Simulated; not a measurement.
# DyNaCs2Br6, r2SCAN: a self-consistent calculation at fixed positions

Program: an electronic-structure code (development build), plane waves with its own PAW datasets. The cell is a known structure type with other elements put in, at an estimated volume. It was generated, and needn't be a real material.

## Input

Lengths are in Å, energies in eV and positions fractional. Keys for the starting density, mixing and convergence are left out.

```yaml
crystal:
  lattice:
    - [0.0, 5.65859973, 5.65859973]
    - [5.65859973, 0.0, 5.65859973]
    - [5.65859973, 5.65859973, 0.0]
  atoms:
    - { symbol: Dy, position: [0.0, 0.0, 0.0], spin: 5.0 }
    - { symbol: Na, position: [0.5, 0.5, 0.5] }
    - { symbol: Cs, position: [0.25, 0.25, 0.25] }
    - { symbol: Cs, position: [0.75, 0.75, 0.75] }
    - { symbol: Br, position: [0.754479919, 0.245520081, 0.245520081] }
    - { symbol: Br, position: [0.245520081, 0.754479919, 0.754479919] }
    - { symbol: Br, position: [0.245520081, 0.754479919, 0.245520081] }
    - { symbol: Br, position: [0.754479919, 0.245520081, 0.754479919] }
    - { symbol: Br, position: [0.245520081, 0.245520081, 0.754479919] }
    - { symbol: Br, position: [0.754479919, 0.754479919, 0.245520081] }
kpoints:
  mp_grid: { grid: [3, 3, 3], shift: [0.0, 0.0, 0.0] }
magnetization:
  spin_polarized: true
scf:
  occupations: { method: fermi_dirac, width: 0.074 }
hamiltonian:
  pseudopotentials: { kind: paw }
  xc: r2scan
basis:
  ecutwfc: 500
```

## Result

- Free energy: -40256.6727 eV per cell, -4025.6673 eV per atom (its zero depends on the PAW datasets)
- Energy extrapolated to zero smearing: -40256.6726 eV per cell
- Valence electrons: 89
- k-points at the start of the run: 14 (the crystal's symmetry wasn't imposed)
- Spin: collinear
- Total spin moment of the cell: about 5.0 μB

Electrons near each atom are the smooth valence density's integral over a sphere (radii in Å: Dy 1.40, Na 1.40, Cs 1.40, Br 1.40). The spheres may overlap, only waves up to 11 Å⁻¹ are summed, and the values aren't ionic charges. The spin moments are the program's own, from other spheres that don't overlap.

| Atom | Electrons | Spin moment, μB |
|---|---|---|
| Dy 1 | 17.66 | 4.93 |
| Na 2 | 8.26 | 0.00 |
| Cs 3 | 6.67 | 0.00 |
| Cs 4 | 6.67 | 0.00 |
| Br 5 | 6.14 | 0.01 |
| Br 6 | 6.14 | 0.01 |
| Br 7 | 6.14 | 0.01 |
| Br 8 | 6.14 | 0.01 |
| Br 9 | 6.14 | 0.01 |
| Br 10 | 6.14 | 0.01 |

Long-wave Fourier components of the smooth valence density, as its integral over the cell times exp(-iG·r), in electrons:

| h k l | d, Å | Re | Im |
|---|---|---|---|
| 0 0 1 | 6.534 | 10.3 | 0.00 |
| 0 1 0 | 6.534 | 10.3 | 0.00 |
| 1 0 0 | 6.534 | 10.3 | 0.00 |
| 1 1 1 | 6.534 | 10.3 | 0.00 |
| 0 1 1 | 5.659 | 23.3 | 0.00 |
| 1 0 1 | 5.659 | 23.3 | 0.00 |
| 1 1 0 | 5.659 | 23.3 | 0.00 |
| 0 1 -1 | 4.001 | 22.6 | 0.00 |
| 1 0 -1 | 4.001 | 22.6 | 0.00 |
| 1 1 2 | 4.001 | 22.6 | 0.00 |
| 1 2 1 | 4.001 | 22.6 | 0.00 |
| 1 -1 0 | 4.001 | 22.6 | 0.00 |
| 2 1 1 | 4.001 | 22.6 | 0.00 |
| 0 1 2 | 3.412 | 6.38 | 0.00 |

This state isn't known to be the ground state. An open f shell has many self-consistent states, and a run often ends in a higher one.
